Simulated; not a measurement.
# Se8Re4, PBE: a self-consistent calculation at fixed positions

Program: an electronic-structure code (development build), plane waves with its own PAW datasets. The cell is strained, with displaced atoms. It was generated, and needn't be a real material.

## Input

Lengths are in Å, energies in eV and positions fractional. Keys for the starting density, mixing and convergence are left out.

```yaml
crystal:
  lattice:
    - [6.723321, 0.029713, -0.012206]
    - [-1.672913, 6.307784, -0.015828]
    - [-0.238884, -3.402557, 5.761308]
  atoms:
    - { symbol: Se, position: [0.687089, 0.458002, 0.091807] }
    - { symbol: Se, position: [0.307202, 0.54221, 0.884851] }
    - { symbol: Se, position: [0.23786, 0.454739, 0.36576] }
    - { symbol: Se, position: [0.769794, 0.516056, 0.632904] }
    - { symbol: Re, position: [0.506478, 0.331135, 0.314174] }
    - { symbol: Re, position: [0.508233, 0.642539, 0.697545] }
    - { symbol: Se, position: [0.22413, 0.959416, 0.359791] }
    - { symbol: Se, position: [0.779931, 0.046628, 0.626416] }
    - { symbol: Re, position: [0.513198, 0.75832, 0.337694] }
    - { symbol: Re, position: [0.499537, 0.30057, 0.733317] }
    - { symbol: Se, position: [0.683813, 0.947591, 0.105481] }
    - { symbol: Se, position: [0.27161, 0.045329, 0.899157] }
kpoints:
  mp_grid: { grid: [3, 4, 3], shift: [0.0, 0.5, 0.0] }
magnetization:
  spin_polarized: false
scf:
  occupations: { method: fermi_dirac }
  lower_state_search: "off"
hamiltonian:
  pseudopotentials: { kind: paw }
  xc: pbe
basis:
  ecutwfc: 420
```

## Result

- Free energy: -87218.5181 eV per cell, -7268.2098 eV per atom (its zero depends on the PAW datasets)
- Energy extrapolated to zero smearing: -87218.4109 eV per cell
- Valence electrons: 188
- k-points at the start of the run: 18
- Spin: not polarised

Electrons near each atom are the smooth valence density's integral over a sphere (radii in Å: Se 1.40, Re 1.40). The spheres may overlap, only waves up to 11 Å⁻¹ are summed, and the values aren't ionic charges.

| Atom | Electrons |
|---|---|
| Se 1 | 15.68 |
| Se 2 | 16.05 |
| Se 3 | 15.76 |
| Se 4 | 16.00 |
| Re 5 | 14.57 |
| Re 6 | 15.11 |
| Se 7 | 14.99 |
| Se 8 | 15.24 |
| Re 9 | 14.04 |
| Re 10 | 14.52 |
| Se 11 | 15.18 |
| Se 12 | 15.00 |

Long-wave Fourier components of the smooth valence density, as its integral over the cell times exp(-iG·r), in electrons:

| h k l | d, Å | Re | Im |
|---|---|---|---|
| 1 0 0 | 6.387 | -62.2 | 0.79 |
| 0 0 1 | 5.751 | -9.54 | 2.57 |
| 0 1 -1 | 5.640 | -0.41 | 7.38 |
| 0 1 0 | 5.428 | -17.5 | -2.95 |
| 1 -1 0 | 4.965 | 21.2 | -1.28 |
| 1 0 -1 | 4.748 | 5.16 | -2.32 |
| 1 -1 1 | 4.543 | 1.14 | -0.30 |
| 1 1 -1 | 3.970 | -4.07 | -8.65 |
| 1 0 1 | 3.918 | -10.9 | -1.12 |
| 1 1 0 | 3.619 | 17.6 | -2.73 |
| 0 1 -2 | 3.344 | 11.1 | 2.37 |
| 1 -1 -1 | 3.276 | -3.61 | -8.53 |
| 2 -1 0 | 3.224 | -15.4 | -6.50 |
| 0 1 1 | 3.212 | 7.91 | -7.94 |

This state isn't known to be the ground state.
